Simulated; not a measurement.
# TeNi3O6, PBE +U: a self-consistent calculation at fixed positions

Program: an electronic-structure code (development build), plane waves with its own PAW datasets. The cell is strained, with displaced atoms. It was generated, and needn't be a real material.

## Input

Lengths are in Å, energies in eV and positions fractional. Keys for the starting density, mixing and convergence are left out.

```yaml
crystal:
  lattice:
    - [4.91111, -0.024599, 0.040072]
    - [-2.476858, 4.520159, -0.201289]
    - [-2.426652, 1.326871, 4.466883]
  symmetry: { detect: false, time_reversal: true }
  atoms:
    - { symbol: Te, position: [0.127631, 0.788578, 0.441129] }
    - { symbol: Ni, position: [0.592249, 0.359466, 0.910942], spin: 2.0 }
    - { symbol: Ni, position: [0.388024, 0.680663, 0.05664], spin: 2.0 }
    - { symbol: O, position: [0.503515, 0.261244, 0.266223] }
    - { symbol: O, position: [0.778069, 0.913523, 0.325298] }
    - { symbol: O, position: [0.027414, 0.568048, 0.243581] }
    - { symbol: Ni, position: [0.890702, 0.140714, 0.577383], spin: 2.0 }
    - { symbol: O, position: [0.563398, 0.735583, 0.746101] }
    - { symbol: O, position: [0.221344, 0.018943, 0.715095] }
    - { symbol: O, position: [0.89819, 0.456332, 0.74479] }
kpoints:
  mp_grid: { grid: [5, 4, 4], shift: [0.5, 0.0, 0.0] }
magnetization:
  spin_polarized: true
  magnetic_field: 15.38
scf:
  occupations: { method: fermi_dirac }
  lower_state_search: standard
hamiltonian:
  pseudopotentials: { kind: paw }
  xc: pbe
  hubbard: { projectors: atomic, sites: [{ species: Ni, l: d, u_eff: 5.58 }] }
basis:
  ecutwfc: 420
```

## Result

- Free energy: -27887.1535 eV per cell, -2788.7154 eV per atom (its zero depends on the PAW datasets)
- Energy extrapolated to zero smearing: -27887.1527 eV per cell
- Valence electrons: 106
- k-points at the start of the run: 42
- Spin: collinear
- Total spin moment of the cell: about 2.0 μB

Electrons near each atom are the smooth valence density's integral over a sphere (radii in Å: Te 1.40, Ni 1.38, O 0.95). The spheres may overlap, only waves up to 11 Å⁻¹ are summed, and the values aren't ionic charges. The spin moments are the program's own, from other spheres that don't overlap.

| Atom | Electrons | Spin moment, μB |
|---|---|---|
| Te 1 | 15.74 | 0.00 |
| Ni 2 | 18.26 | 1.54 |
| Ni 3 | 17.61 | 1.59 |
| O 4 | 5.63 | 0.04 |
| O 5 | 5.86 | 0.00 |
| O 6 | 6.07 | 0.01 |
| Ni 7 | 18.41 | -1.48 |
| O 8 | 5.77 | 0.07 |
| O 9 | 5.85 | 0.05 |
| O 10 | 5.74 | 0.05 |

Long-wave Fourier components of the smooth valence density, as its integral over the cell times exp(-iG·r), in electrons:

| h k l | d, Å | Re | Im |
|---|---|---|---|
| 0 0 1 | 4.536 | -1.40 | 6.36 |
| 0 1 0 | 4.377 | -4.63 | 4.31 |
| 1 0 0 | 4.066 | -3.51 | 4.25 |
| 1 -1 -1 | 4.061 | -0.48 | -8.84 |
| 1 -1 0 | 3.741 | -10.1 | 0.50 |
| 1 0 -1 | 3.673 | -26.4 | -4.19 |
| 0 1 1 | 3.618 | -11.1 | 3.97 |
| 0 1 -1 | 2.826 | -38.2 | 1.95 |
| 1 0 1 | 2.634 | -41.2 | -4.69 |
| 1 -1 -2 | 2.608 | -32.9 | 7.62 |
| 1 -2 -1 | 2.569 | 30.5 | -0.35 |
| 1 1 0 | 2.549 | 34.3 | -0.86 |
| 2 -1 -1 | 2.455 | 29.1 | -1.62 |
| 1 -1 1 | 2.360 | 2.18 | -0.23 |

This state isn't known to be the ground state.
